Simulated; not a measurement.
# Y2Ge2O7, a composed functional: a self-consistent calculation at fixed positions

Program: an electronic-structure code (development build), plane waves with its own PAW datasets. The cell is a known structure type with other elements put in, at an estimated volume, with no exact symmetry. It was generated, and needn't be a real material.

## Input

Lengths are in Å, energies in eV and positions fractional. Keys for the starting density, mixing and convergence are left out.

```yaml
crystal:
  lattice:
    - [3.57114513, 4.55999794, 0.12573851]
    - [3.48273799, -4.49222174, -0.02349011]
    - [0.91598188, -0.06745599, -4.33768096]
  atoms:
    - { symbol: "Y", position: [0.291143, 0.697925, 0.968554] }
    - { symbol: "Y", position: [0.702187, 0.296506, 0.012945] }
    - { symbol: Ge, position: [0.225462, 0.232766, 0.599363] }
    - { symbol: Ge, position: [0.789383, 0.782135, 0.421386] }
    - { symbol: O, position: [0.999929, 0.98546, 0.517176] }
    - { symbol: O, position: [0.361822, 0.390846, 0.296615] }
    - { symbol: O, position: [0.621621, 0.626031, 0.718652] }
    - { symbol: O, position: [0.371856, 0.094453, 0.770178] }
    - { symbol: O, position: [0.919246, 0.621865, 0.198591] }
    - { symbol: O, position: [0.610705, 0.896477, 0.215279] }
    - { symbol: O, position: [0.075925, 0.38723, 0.78962] }
kpoints:
  mp_grid: { grid: [3, 4, 4], shift: [0.5, 0.5, 0.5] }
magnetization:
  spin_polarized: false
scf:
  occupations: { method: fermi_dirac }
  lower_state_search: "off"
hamiltonian:
  pseudopotentials: { kind: paw }
  xc: { exchange: rpbe, correlation: vwn5 }
basis:
  ecutwfc: 420
```

## Result

- Free energy: -20517.8076 eV per cell, -1865.2552 eV per atom (its zero depends on the PAW datasets)
- Energy extrapolated to zero smearing: -20517.8076 eV per cell
- Valence electrons: 92
- k-points at the start of the run: 24
- Spin: not polarised

Electrons near each atom are the smooth valence density's integral over a sphere (radii in Å: Y 1.40, Ge 1.40, O 0.95). The spheres may overlap, only waves up to 11 Å⁻¹ are summed, and the values aren't ionic charges.

| Atom | Electrons |
|---|---|
| Y 1 | 9.04 |
| Y 2 | 8.93 |
| Ge 3 | 17.58 |
| Ge 4 | 17.06 |
| O 5 | 6.06 |
| O 6 | 6.08 |
| O 7 | 6.04 |
| O 8 | 6.16 |
| O 9 | 5.93 |
| O 10 | 5.97 |
| O 11 | 5.99 |

Long-wave Fourier components of the smooth valence density, as its integral over the cell times exp(-iG·r), in electrons:

| h k l | d, Å | Re | Im |
|---|---|---|---|
| 1 0 0 | 5.567 | -0.25 | -1.04 |
| 0 1 0 | 5.430 | -3.30 | 1.28 |
| 1 -1 0 | 4.524 | 20.8 | 0.41 |
| 0 0 1 | 4.349 | -7.47 | 2.93 |
| 0 1 1 | 3.720 | 4.39 | -0.16 |
| 1 0 1 | 3.675 | 7.58 | 0.52 |
| 1 1 0 | 3.461 | -21.5 | 2.02 |
| 1 0 -1 | 3.223 | -24.2 | 0.24 |
| 1 -1 -1 | 3.189 | -34.2 | -0.91 |
| 0 1 -1 | 3.142 | -23.5 | -0.54 |
| 1 -1 1 | 3.083 | -33.3 | 1.20 |
| 1 1 1 | 3.005 | 32.4 | -2.35 |
| 2 -1 0 | 2.791 | 7.49 | -1.54 |
| 2 0 0 | 2.783 | -15.5 | 1.40 |

This state isn't known to be the ground state.
